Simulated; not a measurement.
# Cl4Be2, r2SCAN: a self-consistent calculation at fixed positions

Program: an electronic-structure code (development build), plane waves with its own PAW datasets. The cell is strained, with displaced atoms. It was generated, and needn't be a real material.

## Input

Lengths are in Å, energies in eV and positions fractional. Keys for the starting density, mixing and convergence are left out.

```yaml
crystal:
  lattice:
    - [0.00856, -0.016728, 5.326491]
    - [5.452943, 0.010415, 0.008655]
    - [2.731855, 5.010706, -2.67461]
  atoms:
    - { symbol: Cl, position: [0.142543, 0.098171, 0.209186] }
    - { symbol: Cl, position: [0.875459, 0.897662, 0.799584] }
    - { symbol: Cl, position: [0.396483, 0.343574, 0.761359] }
    - { symbol: Cl, position: [0.629231, 0.70688, 0.20956] }
    - { symbol: Be, position: [0.256773, 0.935043, 0.016808] }
    - { symbol: Be, position: [0.806675, 0.947204, 0.985242] }
kpoints:
  mp_grid: { grid: [4, 4, 4], shift: [0.5, 0.5, 0.0] }
magnetization:
  spin_polarized: false
scf:
  occupations: { method: fermi_dirac }
  lower_state_search: "off"
hamiltonian:
  pseudopotentials: { kind: paw }
  xc: r2scan
basis:
  ecutwfc: 500
```

## Result

- Free energy: -4526.9050 eV per cell, -754.4842 eV per atom (its zero depends on the PAW datasets)
- Energy extrapolated to zero smearing: -4526.9050 eV per cell
- Valence electrons: 32
- k-points at the start of the run: 32
- Spin: not polarised

Electrons near each atom are the smooth valence density's integral over a sphere (radii in Å: Cl 1.28, Be 1.31). The spheres may overlap, only waves up to 11 Å⁻¹ are summed, and the values aren't ionic charges.

| Atom | Electrons |
|---|---|
| Cl 1 | 6.28 |
| Cl 2 | 6.59 |
| Cl 3 | 6.20 |
| Cl 4 | 6.37 |
| Be 5 | 2.52 |
| Be 6 | 3.53 |

Long-wave Fourier components of the smooth valence density, as the integral over the cell of the density times exp(-iG·r), in electrons:

| h k l | d, Å | Re | Im |
|---|---|---|---|
| 0 0 1 | 4.997 | 7.11 | 0.11 |
| 0 1 1 | 4.795 | 7.36 | 0.00 |
| 0 1 0 | 4.779 | 6.13 | 1.38 |
| 1 0 -1 | 4.713 | 1.85 | 1.22 |
| 1 0 0 | 4.688 | -0.59 | 0.09 |
| 1 1 0 | 3.816 | -1.39 | 0.72 |
| 1 -1 -1 | 3.804 | 2.46 | -0.33 |
| 1 -1 -2 | 3.037 | -11.7 | 0.61 |
| 1 1 -1 | 3.036 | 13.4 | -2.04 |
| 1 1 1 | 3.030 | -13.5 | 1.56 |
| 1 -1 0 | 3.016 | 13.6 | 0.00 |
| 0 1 2 | 2.848 | -1.36 | 0.81 |
| 0 1 -1 | 2.838 | -0.15 | 2.18 |
| 1 0 -2 | 2.832 | 2.49 | -0.98 |

This state isn't known to be the ground state.
